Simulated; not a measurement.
# Sr2N4H8, PBE: a self-consistent calculation at fixed positions

Program: an electronic-structure code (development build), plane waves with its own PAW datasets. The cell is a slab in vacuum. It was generated, and needn't be a real material.

## Input

Lengths are in Å, energies in eV and positions fractional. Keys for the starting density, mixing and convergence are left out.

```yaml
crystal:
  lattice:
    - [6.462834, 0.0, 0.0]
    - [-2.137604, 6.125011, 0.0]
    - [0.0, 0.0, 20.22445896]
  atoms:
    - { symbol: Sr, position: [0.466582, 0.458076, 0.57971682] }
    - { symbol: Sr, position: [0.440907, 0.964759, 0.48516228] }
    - { symbol: "N", position: [0.246198, 0.70948, 0.57657649] }
    - { symbol: "N", position: [0.224999, 0.201179, 0.48005317] }
    - { symbol: "N", position: [0.713902, 0.737967, 0.48383501] }
    - { symbol: "N", position: [0.69663, 0.225581, 0.57328317] }
    - { symbol: H, position: [0.855105, 0.259057, 0.54790266] }
    - { symbol: H, position: [0.663113, 0.590103, 0.4544683] }
    - { symbol: H, position: [0.169824, 0.575516, 0.42821022] }
    - { symbol: H, position: [0.844052, 0.742507, 0.51082912] }
    - { symbol: H, position: [0.07681, 0.174179, 0.52034026] }
    - { symbol: H, position: [0.097008, 0.690188, 0.53875544] }
    - { symbol: H, position: [0.25249, 0.361072, 0.45391641] }
    - { symbol: H, position: [0.755893, 0.333317, 0.42028318] }
kpoints:
  mp_grid: { grid: [3, 3, 1], shift: [0.0, 0.0, 0.0] }
magnetization:
  spin_polarized: false
scf:
  occupations: { method: fermi_dirac }
  lower_state_search: "off"
hamiltonian:
  pseudopotentials: { kind: paw }
  xc: pbe
efield:
  axis: 3
  dipole_correction: true
  amplitude: 0.156
basis:
  ecutwfc: 420
```

## Result

- Free energy: -8745.5707 eV per cell, -624.6836 eV per atom (its zero depends on the PAW datasets)
- Energy extrapolated to zero smearing: -8745.3718 eV per cell
- Valence electrons: 48
- k-points at the start of the run: 5
- Spin: not polarised

Electrons near each atom are the smooth valence density's integral over a sphere (radii in Å: Sr 1.40, N 1.02, H 0.66). The spheres may overlap, only waves up to 11 Å⁻¹ are summed, and the values aren't ionic charges.

| Atom | Electrons |
|---|---|
| Sr 1 | 8.06 |
| Sr 2 | 8.10 |
| N 3 | 4.60 |
| N 4 | 4.90 |
| N 5 | 5.10 |
| N 6 | 4.68 |
| H 7 | 0.83 |
| H 8 | 0.85 |
| H 9 | 0.48 |
| H 10 | 1.01 |
| H 11 | 0.68 |
| H 12 | 0.71 |
| H 13 | 0.79 |
| H 14 | 0.46 |

Long-wave Fourier components of the smooth valence density, as its integral over the cell times exp(-iG·r), in electrons:

| h k l | d, Å | Re | Im |
|---|---|---|---|
| 0 0 1 | 20.224 | -44.6 | 6.30 |
| 0 0 2 | 10.112 | 35.4 | -10.3 |
| 0 0 3 | 6.742 | -23.2 | 10.7 |
| 0 1 0 | 6.125 | -1.75 | -0.71 |
| 1 0 0 | 6.102 | -14.1 | -4.23 |
| 0 1 1 | 5.862 | 1.43 | -3.22 |
| 0 1 -1 | 5.862 | -0.15 | 4.06 |
| 1 0 1 | 5.842 | 13.5 | 0.69 |
| 1 0 -1 | 5.842 | 12.4 | 7.17 |
| 1 -1 0 | 5.279 | -0.34 | -0.99 |
| 0 1 2 | 5.239 | 0.86 | 6.64 |
| 0 1 -2 | 5.239 | 3.66 | -5.89 |
| 1 0 2 | 5.224 | -10.6 | 2.16 |
| 1 0 -2 | 5.224 | -8.97 | -8.39 |

This state isn't known to be the ground state.
